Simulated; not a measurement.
# Lu2, r2SCAN0: a self-consistent calculation at fixed positions

Program: an electronic-structure code (development build), plane waves with its own PAW datasets. The cell matches entry 9010998 of the Crystallography Open Database, at 1.046 times its volume per atom.

## Input

Lengths are in Å, energies in eV and positions fractional. Keys for the starting density, mixing and convergence are left out.

```yaml
crystal:
  lattice:
    - [1.778048, 3.079666, 0.0]
    - [-1.778048, 3.079666, 0.0]
    - [0.0, 0.0, 5.634875]
  atoms:
    - { symbol: Lu, position: [0.33333, 0.33334, 0.25] }
    - { symbol: Lu, position: [0.66666, 0.66667, 0.75] }
kpoints:
  mp_grid: { grid: [4, 4, 2], shift: [0, 0, 0] }
magnetization:
  spin_polarized: false
scf:
  occupations: { method: gaussian, width: 0.0141 }
hamiltonian:
  pseudopotentials: { kind: paw }
  xc: r2scan0
basis:
  ecutwfc: 500
```

## Result

The hybrid ran on the mesh above. Its free energy and density were then corrected to a 6×6×3 mesh, by adding the change that an r2SCAN run showed between the two meshes.

- Free energy: -29477.9956 eV per cell, -14738.9978 eV per atom (its zero depends on the PAW datasets)
- Valence electrons: 50
- k-points at the start of the run: 8
- Spin: not polarised

Electrons near each atom are the smooth valence density's integral over a sphere (radii in Å: Lu 1.40). The spheres may overlap, only waves up to 11 Å⁻¹ are summed, and the values aren't ionic charges.

| Atom | Electrons |
|---|---|
| Lu 1 | 22.74 |
| Lu 2 | 22.74 |

Long-wave Fourier components of the smooth valence density, as its integral over the cell times exp(-iG·r), in electrons:

| h k l | d, Å | Re | Im |
|---|---|---|---|
| 0 1 0 | 3.080 | -17.3 | 0.00 |
| 1 0 0 | 3.080 | -17.3 | 0.00 |
| 1 1 0 | 3.080 | -17.3 | 0.00 |
| 0 0 2 | 2.817 | -32.8 | 0.00 |
| 0 1 1 | 2.702 | -27.8 | 0.00 |
| 0 1 -1 | 2.702 | 27.8 | 0.00 |
| 1 0 1 | 2.702 | -27.8 | 0.00 |
| 1 0 -1 | 2.702 | 27.8 | 0.00 |
| 1 1 1 | 2.702 | 27.8 | 0.00 |
| 1 1 -1 | 2.702 | -27.8 | 0.00 |
| 0 1 2 | 2.079 | 13.2 | 0.00 |
| 0 1 -2 | 2.079 | 13.2 | 0.00 |
| 1 0 2 | 2.079 | 13.2 | 0.00 |
| 1 0 -2 | 2.079 | 13.2 | 0.00 |

This state isn't known to be the ground state.
